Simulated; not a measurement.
# O6SbB2, PBE: a self-consistent calculation at fixed positions

Program: an electronic-structure code (development build), plane waves with its own PAW datasets. The cell is a known structure type with other elements put in, then strained and with its atoms displaced. It was generated, and needn't be a real material.

## Input

Lengths are in Å, energies in eV and positions fractional. Keys for the starting density, mixing and convergence are left out.

```yaml
crystal:
  lattice:
    - [2.240611, 3.944915, -0.027309]
    - [-2.272296, 3.963209, 0.01898]
    - [-0.046975, -0.00488, 4.599557]
  atoms:
    - { symbol: O, position: [0.396934, 0.601229, 0.289243] }
    - { symbol: O, position: [0.010976, 0.384379, 0.280566] }
    - { symbol: O, position: [0.601601, 0.036253, 0.317521] }
    - { symbol: O, position: [0.994359, 0.63727, 0.696748] }
    - { symbol: O, position: [0.600613, 0.401718, 0.710693] }
    - { symbol: O, position: [0.404543, 0.995692, 0.730425] }
    - { symbol: Sb, position: [0.005016, 0.972421, 0.010064] }
    - { symbol: B, position: [0.312366, 0.343814, 0.511922] }
    - { symbol: B, position: [0.698881, 0.640612, 0.535473] }
kpoints:
  mp_grid: { grid: [5, 5, 4], shift: [0.0, 0.5, 0.5] }
magnetization:
  spin_polarized: false
scf:
  occupations: { method: fermi_dirac }
  lower_state_search: "off"
hamiltonian:
  pseudopotentials: { kind: paw }
  xc: pbe
basis:
  ecutwfc: 420
```

## Result

- Free energy: -10194.2042 eV per cell, -1132.6894 eV per atom (its zero depends on the PAW datasets)
- Energy extrapolated to zero smearing: -10194.1204 eV per cell
- Valence electrons: 57
- k-points at the start of the run: 50
- Spin: not polarised

Electrons near each atom are the smooth valence density's integral over a sphere (radii in Å: O 0.95, Sb 1.40, B 1.15). The spheres may overlap, only waves up to 11 Å⁻¹ are summed, and the values aren't ionic charges.

| Atom | Electrons |
|---|---|
| O 1 | 5.62 |
| O 2 | 5.66 |
| O 3 | 5.61 |
| O 4 | 5.84 |
| O 5 | 5.70 |
| O 6 | 5.63 |
| Sb 7 | 12.85 |
| B 8 | 3.68 |
| B 9 | 3.61 |

Long-wave Fourier components of the smooth valence density, as its integral over the cell times exp(-iG·r), in electrons:

| h k l | d, Å | Re | Im |
|---|---|---|---|
| 0 0 1 | 4.599 | -0.62 | 0.09 |
| 1 1 0 | 3.954 | 3.84 | 2.91 |
| 0 1 0 | 3.933 | 3.01 | 1.23 |
| 1 0 0 | 3.905 | 3.03 | -0.37 |
| 0 1 1 | 3.014 | 8.75 | 1.59 |
| 1 0 -1 | 3.005 | 11.5 | 0.22 |
| 1 1 -1 | 3.002 | 10.6 | 0.65 |
| 1 1 1 | 2.995 | 11.0 | -1.48 |
| 0 1 -1 | 2.965 | 12.8 | 1.21 |
| 1 0 1 | 2.950 | 9.64 | -2.25 |
| 0 0 2 | 2.299 | -10.1 | -0.39 |
| 1 2 0 | 2.284 | -2.13 | 3.17 |
| 2 1 0 | 2.268 | -1.57 | 1.10 |
| 1 -1 0 | 2.256 | -0.87 | -2.22 |

This state isn't known to be the ground state.
